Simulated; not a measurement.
# Co4C2, r2SCAN: a self-consistent calculation at fixed positions

Program: an electronic-structure code (development build), plane waves with its own PAW datasets. The cell matches entry 1528415 of the Crystallography Open Database, at 1.015 times its volume per atom.

## Input

Lengths are in Å, energies in eV and positions fractional. Keys for the starting density, mixing and convergence are left out.

```yaml
crystal:
  lattice:
    - [2.911338, 0.0, 0.0]
    - [0.0, 4.468661, 0.0]
    - [0.0, 0.0, 4.392483]
  atoms:
    - { symbol: Co, position: [0.0, 0.347, 0.258] }
    - { symbol: Co, position: [0.5, 0.153, 0.758] }
    - { symbol: Co, position: [0.0, 0.653, 0.742] }
    - { symbol: Co, position: [0.5, 0.847, 0.242] }
    - { symbol: C, position: [0.0, 0.0, 0.0] }
    - { symbol: C, position: [0.5, 0.5, 0.5] }
kpoints:
  mp_grid: { grid: [6, 4, 4], shift: [0.5, 0.0, 0.5] }
magnetization:
  spin_polarized: false
scf:
  occupations: { method: methfessel_paxton, width: 0.0175 }
  lower_state_search: "off"
hamiltonian:
  pseudopotentials: { kind: paw }
  xc: r2scan
basis:
  ecutwfc: 500
```

## Result

- Free energy: -21027.6826 eV per cell, -3504.6138 eV per atom (its zero depends on the PAW datasets)
- Energy extrapolated to zero smearing: -21027.6825 eV per cell
- Valence electrons: 76
- k-points at the start of the run: 18
- Spin: not polarised

Electrons near each atom are the smooth valence density's integral over a sphere (radii in Å: Co 1.39, C 1.06). The spheres may overlap, only waves up to 11 Å⁻¹ are summed, and the values aren't ionic charges.

| Atom | Electrons |
|---|---|
| Co 1 | 17.40 |
| Co 2 | 17.40 |
| Co 3 | 17.40 |
| Co 4 | 17.40 |
| C 5 | 4.14 |
| C 6 | 4.14 |

Long-wave Fourier components of the smooth valence density, as its integral over the cell times exp(-iG·r), in electrons:

| h k l | d, Å | Re | Im |
|---|---|---|---|
| 0 1 1 | 3.132 | 6.30 | 0.00 |
| 0 1 -1 | 3.132 | 6.30 | 0.00 |
| 1 1 0 | 2.439 | -21.9 | 0.00 |
| 1 -1 0 | 2.439 | -21.9 | 0.00 |
| 1 0 1 | 2.427 | 1.27 | 0.00 |
| 1 0 -1 | 2.427 | 1.27 | 0.00 |
| 0 2 0 | 2.234 | -11.3 | 0.00 |
| 0 0 2 | 2.196 | -38.1 | 0.00 |
| 1 1 1 | 2.132 | -33.1 | 0.00 |
| 1 1 -1 | 2.132 | 33.1 | 0.00 |
| 1 -1 1 | 2.132 | 33.1 | 0.00 |
| 1 -1 -1 | 2.132 | -33.1 | 0.00 |
| 0 2 1 | 1.992 | 35.7 | 0.00 |
| 0 2 -1 | 1.992 | -35.7 | 0.00 |

This state isn't known to be the ground state.
